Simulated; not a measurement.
# YPd3, PBE: a self-consistent calculation at fixed positions

Program: an electronic-structure code (development build), plane waves with its own PAW datasets. The cell matches entry 1523569 of the Crystallography Open Database, at 1.024 times its volume per atom.

## Input

Lengths are in Å, energies in eV and positions fractional. Keys for the starting density, mixing and convergence are left out.

```yaml
crystal:
  lattice:
    - [4.092541, 0.0, 0.0]
    - [0.0, 4.092541, 0.0]
    - [0.0, 0.0, 4.092541]
  atoms:
    - { symbol: "Y", position: [0.0, 0.0, 0.0] }
    - { symbol: Pd, position: [0.0, 0.5, 0.5] }
    - { symbol: Pd, position: [0.5, 0.0, 0.5] }
    - { symbol: Pd, position: [0.5, 0.5, 0.0] }
kpoints:
  mp_grid: { grid: [5, 5, 5], shift: [0.0, 0.0, 0.0] }
magnetization:
  spin_polarized: false
scf:
  occupations: { method: fermi_dirac }
  lower_state_search: "off"
hamiltonian:
  pseudopotentials: { kind: paw }
  xc: pbe
basis:
  ecutwfc: 420
```

## Result

- Free energy: -24770.6912 eV per cell, -6192.6728 eV per atom (its zero depends on the PAW datasets)
- Energy extrapolated to zero smearing: -24770.6506 eV per cell
- Valence electrons: 65
- k-points at the start of the run: 10
- Spin: not polarised

Electrons near each atom are the smooth valence density's integral over a sphere (radii in Å: Y 1.40, Pd 1.40). The spheres may overlap, only waves up to 11 Å⁻¹ are summed, and the values aren't ionic charges.

| Atom | Electrons |
|---|---|
| Y 1 | 9.06 |
| Pd 2 | 17.34 |
| Pd 3 | 17.34 |
| Pd 4 | 17.34 |

Long-wave Fourier components of the smooth valence density, as its integral over the cell times exp(-iG·r), in electrons:

| h k l | d, Å | Re | Im |
|---|---|---|---|
| 0 0 1 | 4.093 | -7.08 | 0.00 |
| 0 1 0 | 4.093 | -7.08 | 0.00 |
| 1 0 0 | 4.093 | -7.08 | 0.00 |
| 0 1 1 | 2.894 | -6.28 | 0.00 |
| 0 1 -1 | 2.894 | -6.28 | 0.00 |
| 1 0 1 | 2.894 | -6.28 | 0.00 |
| 1 0 -1 | 2.894 | -6.28 | 0.00 |
| 1 1 0 | 2.894 | -6.28 | 0.00 |
| 1 -1 0 | 2.894 | -6.28 | 0.00 |
| 1 1 1 | 2.363 | 31.5 | 0.00 |
| 1 1 -1 | 2.363 | 31.5 | 0.00 |
| 1 -1 1 | 2.363 | 31.5 | 0.00 |
| 1 -1 -1 | 2.363 | 31.5 | 0.00 |
| 0 0 2 | 2.046 | 25.9 | 0.00 |

This state isn't known to be the ground state.
